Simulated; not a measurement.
# LaAu, r2SCAN: a self-consistent calculation at fixed positions

Program: an electronic-structure code (development build), plane waves with its own PAW datasets. The cell is a known structure type with other elements put in, at an estimated volume. It was generated, and needn't be a real material.

## Input

Lengths are in Å, energies in eV and positions fractional. Keys for the starting density, mixing and convergence are left out.

```yaml
crystal:
  lattice:
    - [3.939161, 0.0, 0.0]
    - [0.0, 3.939161, 0.0]
    - [0.0, 0.0, 3.939161]
  atoms:
    - { symbol: La, position: [0.0, 0.0, 0.0] }
    - { symbol: Au, position: [0.5, 0.5, 0.5] }
kpoints:
  mp_grid: { grid: [5, 5, 5], shift: [0.5, 0.5, 0.5] }
magnetization:
  spin_polarized: false
scf:
  occupations: { method: fermi_dirac }
  lower_state_search: "off"
hamiltonian:
  pseudopotentials: { kind: paw }
  xc: r2scan
basis:
  ecutwfc: 500
```

## Result

- Free energy: -19429.6923 eV per cell, -9714.8462 eV per atom (its zero depends on the PAW datasets)
- Energy extrapolated to zero smearing: -19429.6612 eV per cell
- Valence electrons: 30
- k-points at the start of the run: 10
- Spin: not polarised

Electrons near each atom are the smooth valence density's integral over a sphere (radii in Å: La 1.40, Au 1.40). The spheres may overlap, only waves up to 11 Å⁻¹ are summed, and the values aren't ionic charges.

| Atom | Electrons |
|---|---|
| La 1 | 8.08 |
| Au 2 | 17.80 |

Long-wave Fourier components of the smooth valence density, as the integral over the cell of the density times exp(-iG·r), in electrons:

| h k l | d, Å | Re | Im |
|---|---|---|---|
| 0 0 1 | 3.939 | -8.58 | 0.00 |
| 0 1 0 | 3.939 | -8.58 | 0.00 |
| 1 0 0 | 3.939 | -8.58 | 0.00 |
| 0 1 1 | 2.785 | 14.4 | 0.00 |
| 0 1 -1 | 2.785 | 14.4 | 0.00 |
| 1 0 1 | 2.785 | 14.4 | 0.00 |
| 1 0 -1 | 2.785 | 14.4 | 0.00 |
| 1 1 0 | 2.785 | 14.4 | 0.00 |
| 1 -1 0 | 2.785 | 14.4 | 0.00 |
| 1 1 1 | 2.274 | -6.23 | 0.00 |
| 1 1 -1 | 2.274 | -6.23 | 0.00 |
| 1 -1 1 | 2.274 | -6.23 | 0.00 |
| 1 -1 -1 | 2.274 | -6.23 | 0.00 |
| 0 0 2 | 1.970 | 8.13 | 0.00 |

This state isn't known to be the ground state.
